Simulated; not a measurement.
# ErO4Bi2Cl, PBE +U: a self-consistent calculation at fixed positions

Program: an electronic-structure code (development build), plane waves with its own PAW datasets. The cell is strained, with displaced atoms. It was generated, and needn't be a real material.

## Input

Lengths are in Å, energies in eV and positions fractional. Keys for the starting density, mixing and convergence are left out.

```yaml
crystal:
  lattice:
    - [3.870921, 0.056778, -0.019519]
    - [0.056778, 3.955654, 0.007794]
    - [-0.045107, 0.018012, 8.871248]
  atoms:
    - { symbol: Er, position: [0.994481, 0.002771, 0.036388], spin: 3.0 }
    - { symbol: O, position: [0.486637, 0.013818, 0.835149], spin: 0.0 }
    - { symbol: O, position: [0.087418, 0.445852, 0.854726], spin: 0.0 }
    - { symbol: O, position: [0.459453, 0.984838, 0.158546], spin: 0.0 }
    - { symbol: O, position: [0.983148, 0.503088, 0.152982], spin: 0.0 }
    - { symbol: Bi, position: [0.514001, 0.519393, 0.720291], spin: 0.0 }
    - { symbol: Bi, position: [0.522636, 0.469603, 0.275969], spin: 0.0 }
    - { symbol: Cl, position: [0.966427, 0.997691, 0.498527], spin: 0.0 }
kpoints:
  mp_grid: { grid: [5, 5, 2], shift: [0.5, 0.0, 0.5] }
magnetization:
  spin_polarized: true
scf:
  occupations: { method: fermi_dirac }
hamiltonian:
  pseudopotentials: { kind: paw }
  xc: pbe
  hubbard:
    projectors: all-electron-ortho-atomic
    sites: [{ species: Er, l: f, u_eff: 6.04 }]
    double_counting: amf
basis:
  ecutwfc: 420
```

## Result

- Free energy: -40238.7076 eV per cell, -5029.8384 eV per atom (its zero depends on the PAW datasets)
- Energy extrapolated to zero smearing: -40238.7027 eV per cell
- Valence electrons: 83
- k-points at the start of the run: 25
- Spin: collinear
- Total spin moment of the cell: about 1.0 μB

Electrons near each atom are the smooth valence density's integral over a sphere (radii in Å: Er 1.40, O 0.95, Bi 1.40, Cl 1.28). The spheres may overlap, only waves up to 11 Å⁻¹ are summed, and the values aren't ionic charges. The spin moments are the program's own, from other spheres that don't overlap.

| Atom | Electrons | Spin moment, μB |
|---|---|---|
| Er 1 | 19.98 | 0.98 |
| O 2 | 5.63 | 0.00 |
| O 3 | 5.65 | 0.00 |
| O 4 | 5.77 | 0.00 |
| O 5 | 5.77 | 0.00 |
| Bi 6 | 12.78 | 0.00 |
| Bi 7 | 12.76 | 0.00 |
| Cl 8 | 6.18 | 0.00 |

Eigenvalues of the Hubbard occupation matrices (spin up; spin down):

- Er 1 4f: 0.01 1.00 1.00 1.00 1.00 1.00 1.00; 0.01 0.02 1.00 1.00 1.00 1.00 1.00

Long-wave Fourier components of the smooth valence density, as its integral over the cell times exp(-iG·r), in electrons:

| h k l | d, Å | Re | Im |
|---|---|---|---|
| 0 0 1 | 8.871 | 21.9 | -4.67 |
| 0 0 2 | 4.435 | -7.07 | -8.03 |
| 0 1 0 | 3.954 | 2.25 | -2.46 |
| 1 0 0 | 3.870 | 1.19 | -0.06 |
| 0 1 1 | 3.618 | 13.2 | -4.45 |
| 0 1 -1 | 3.606 | 14.7 | 2.09 |
| 1 0 -1 | 3.560 | 12.4 | 1.66 |
| 1 0 1 | 3.534 | 17.1 | -7.51 |
| 0 1 2 | 2.958 | 32.1 | -5.18 |
| 0 0 3 | 2.957 | -2.01 | -8.77 |
| 0 1 -2 | 2.946 | 26.1 | 6.54 |
| 1 0 -2 | 2.931 | 29.5 | 6.79 |
| 1 0 2 | 2.901 | 33.5 | -5.63 |
| 1 1 0 | 2.807 | 14.3 | -1.20 |

This state isn't known to be the ground state. An open f shell has many self-consistent states, and a run often ends in a higher one.
